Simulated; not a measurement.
# Li3V2, a composed functional: a self-consistent calculation at fixed positions

Program: an electronic-structure code (development build), plane waves with its own PAW datasets. The cell is a known structure type with other elements put in, at an estimated volume. It was generated, and needn't be a real material.

## Input

Lengths are in Å, energies in eV and positions fractional. Keys for the starting density, mixing and convergence are left out.

```yaml
crystal:
  lattice:
    - [2.07635907, 3.59635628, 0.0]
    - [-2.07635907, 3.59635628, 0.0]
    - [-2.07635907, 1.19878278, 4.4047149]
  atoms:
    - { symbol: Li, position: [0.405, 0.19, 0.215] }
    - { symbol: Li, position: [0.595, 0.81, 0.785] }
    - { symbol: Li, position: [0.0, 0.0, 0.0] }
    - { symbol: V, position: [0.8013, 0.3974, 0.4039] }
    - { symbol: V, position: [0.1987, 0.6026, 0.5961] }
kpoints:
  mp_grid: { grid: [5, 6, 4], shift: [0.0, 0.0, 0.0] }
magnetization:
  spin_polarized: false
scf:
  occupations: { method: gaussian, width: 0.0346 }
  lower_state_search: "off"
hamiltonian:
  pseudopotentials: { kind: paw }
  xc: { exchange: r2scan, correlation: pbesol }
basis:
  ecutwfc: 500
```

## Result

- Free energy: -6453.6384 eV per cell, -1290.7277 eV per atom (its zero depends on the PAW datasets)
- Energy extrapolated to zero smearing: -6453.6358 eV per cell
- Valence electrons: 35
- k-points at the start of the run: 62
- Spin: not polarised

Electrons near each atom are the smooth valence density's integral over a sphere (radii in Å: Li 1.40, V 1.40). The spheres may overlap, only waves up to 11 Å⁻¹ are summed, and the values aren't ionic charges.

| Atom | Electrons |
|---|---|
| Li 1 | 3.15 |
| Li 2 | 3.15 |
| Li 3 | 3.09 |
| V 4 | 12.17 |
| V 5 | 12.17 |

Long-wave Fourier components of the smooth valence density, as its integral over the cell times exp(-iG·r), in electrons:

| h k l | d, Å | Re | Im |
|---|---|---|---|
| 0 0 1 | 4.405 | -13.9 | 0.00 |
| 0 1 1 | 3.470 | 4.57 | 0.00 |
| 1 1 0 | 3.470 | 4.57 | 0.00 |
| 1 0 0 | 3.470 | 4.57 | 0.00 |
| 0 1 0 | 3.159 | -10.2 | 0.00 |
| 1 1 1 | 3.159 | -10.2 | 0.00 |
| 1 0 -1 | 3.159 | -10.2 | 0.00 |
| 0 1 2 | 2.433 | 3.01 | 0.00 |
| 1 0 1 | 2.433 | 3.00 | 0.00 |
| 1 1 -1 | 2.433 | 3.00 | 0.00 |
| 0 0 2 | 2.202 | 3.25 | 0.00 |
| 0 1 -1 | 2.130 | 16.9 | 0.00 |
| 1 1 2 | 2.130 | 16.8 | 0.00 |
| 1 0 -2 | 2.130 | 16.9 | 0.00 |

This state isn't known to be the ground state.
